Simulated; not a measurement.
# SeTm, PBE: a self-consistent calculation at fixed positions

Program: an electronic-structure code (development build), plane waves with its own PAW datasets. The cell is a known structure type with other elements put in, at an estimated volume. It was generated, and needn't be a real material.

## Input

Lengths are in Å, energies in eV and positions fractional. Keys for the starting density, mixing and convergence are left out.

```yaml
crystal:
  lattice:
    - [0.0, 3.110793, 3.110793]
    - [3.110793, 0.0, 3.110793]
    - [3.110793, 3.110793, 0.0]
  atoms:
    - { symbol: Se, position: [0.5, 0.5, 0.5] }
    - { symbol: Tm, position: [0.0, 0.0, 0.0] }
kpoints:
  mp_grid: { grid: [5, 5, 5], shift: [0.0, 0.0, 0.0] }
magnetization:
  spin_polarized: false
scf:
  occupations: { method: fermi_dirac, width: 0.1078 }
  lower_state_search: "off"
hamiltonian:
  pseudopotentials: { kind: paw }
  xc: pbe
basis:
  ecutwfc: 420
```

## Result

- Free energy: -18384.2757 eV per cell, -9192.1379 eV per atom (its zero depends on the PAW datasets)
- Energy extrapolated to zero smearing: -18384.0732 eV per cell
- Valence electrons: 39
- k-points at the start of the run: 10
- Spin: not polarised

Electrons near each atom are the smooth valence density's integral over a sphere (radii in Å: Se 1.40, Tm 1.40). The spheres may overlap, only waves up to 11 Å⁻¹ are summed, and the values aren't ionic charges.

| Atom | Electrons |
|---|---|
| Se 1 | 15.07 |
| Tm 2 | 20.80 |

Long-wave Fourier components of the smooth valence density, as its integral over the cell times exp(-iG·r), in electrons:

| h k l | d, Å | Re | Im |
|---|---|---|---|
| 0 0 1 | 3.592 | 5.16 | 0.00 |
| 0 1 0 | 3.592 | 5.16 | 0.00 |
| 1 0 0 | 3.592 | 5.16 | 0.00 |
| 1 1 1 | 3.592 | 5.16 | 0.00 |
| 0 1 1 | 3.111 | 27.3 | 0.00 |
| 1 0 1 | 3.111 | 27.3 | 0.00 |
| 1 1 0 | 3.111 | 27.3 | 0.00 |
| 0 1 -1 | 2.200 | 21.3 | 0.00 |
| 1 0 -1 | 2.200 | 21.3 | 0.00 |
| 1 1 2 | 2.200 | 21.3 | 0.00 |
| 1 2 1 | 2.200 | 21.3 | 0.00 |
| 1 -1 0 | 2.200 | 21.3 | 0.00 |
| 2 1 1 | 2.200 | 21.3 | 0.00 |
| 0 1 2 | 1.876 | 3.81 | 0.00 |

This state isn't known to be the ground state.
